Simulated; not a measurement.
# YbSbAu, r2SCAN: a self-consistent calculation at fixed positions

Program: an electronic-structure code (development build), plane waves with its own PAW datasets. The cell is a known structure type with other elements put in, then strained and with its atoms displaced. It was generated, and needn't be a real material.

## Input

Lengths are in Å, energies in eV and positions fractional. Keys for the starting density, mixing and convergence are left out.

```yaml
crystal:
  lattice:
    - [0.036115, 3.284515, 3.271218]
    - [3.327925, -0.015486, 3.322819]
    - [3.320108, 3.328299, -0.007669]
  atoms:
    - { symbol: Yb, position: [0.249515, 0.255745, 0.248782] }
    - { symbol: Sb, position: [0.517619, 0.489649, 0.504188] }
    - { symbol: Au, position: [0.994513, 0.010135, 0.005138] }
kpoints:
  mp_grid: { grid: [5, 5, 5], shift: [0.5, 0.0, 0.5] }
magnetization:
  spin_polarized: false
scf:
  occupations: { method: fermi_dirac }
  lower_state_search: "off"
hamiltonian:
  pseudopotentials: { kind: paw }
  xc: r2scan
basis:
  ecutwfc: 500
```

## Result

- Free energy: -33469.6098 eV per cell, -11156.5366 eV per atom (its zero depends on the PAW datasets)
- Energy extrapolated to zero smearing: -33469.5408 eV per cell
- Valence electrons: 58
- k-points at the start of the run: 63
- Spin: not polarised

Electrons near each atom are the smooth valence density's integral over a sphere (radii in Å: Yb 1.40, Sb 1.40, Au 1.40). The spheres may overlap, only waves up to 11 Å⁻¹ are summed, and the values aren't ionic charges.

| Atom | Electrons |
|---|---|
| Yb 1 | 22.28 |
| Sb 2 | 13.27 |
| Au 3 | 17.89 |

Long-wave Fourier components of the smooth valence density, as the integral over the cell of the density times exp(-iG·r), in electrons:

| h k l | d, Å | Re | Im |
|---|---|---|---|
| 0 1 0 | 3.847 | 2.71 | -20.2 |
| 0 0 1 | 3.835 | 3.53 | -18.7 |
| 1 1 1 | 3.823 | 3.85 | 18.4 |
| 1 0 0 | 3.768 | 3.49 | -16.8 |
| 1 0 1 | 3.314 | 4.88 | -1.48 |
| 0 1 1 | 3.306 | 4.90 | -0.35 |
| 1 1 0 | 3.300 | 4.94 | -0.24 |
| 0 1 -1 | 2.360 | 30.0 | -0.25 |
| 1 2 1 | 2.351 | 29.8 | -2.03 |
| 1 1 2 | 2.351 | 29.8 | -1.78 |
| 1 -1 0 | 2.330 | 29.4 | 0.19 |
| 1 0 -1 | 2.320 | 29.4 | -0.06 |
| 2 1 1 | 2.318 | 29.3 | -1.80 |
| 1 0 2 | 2.009 | 1.12 | 12.6 |

This state isn't known to be the ground state.
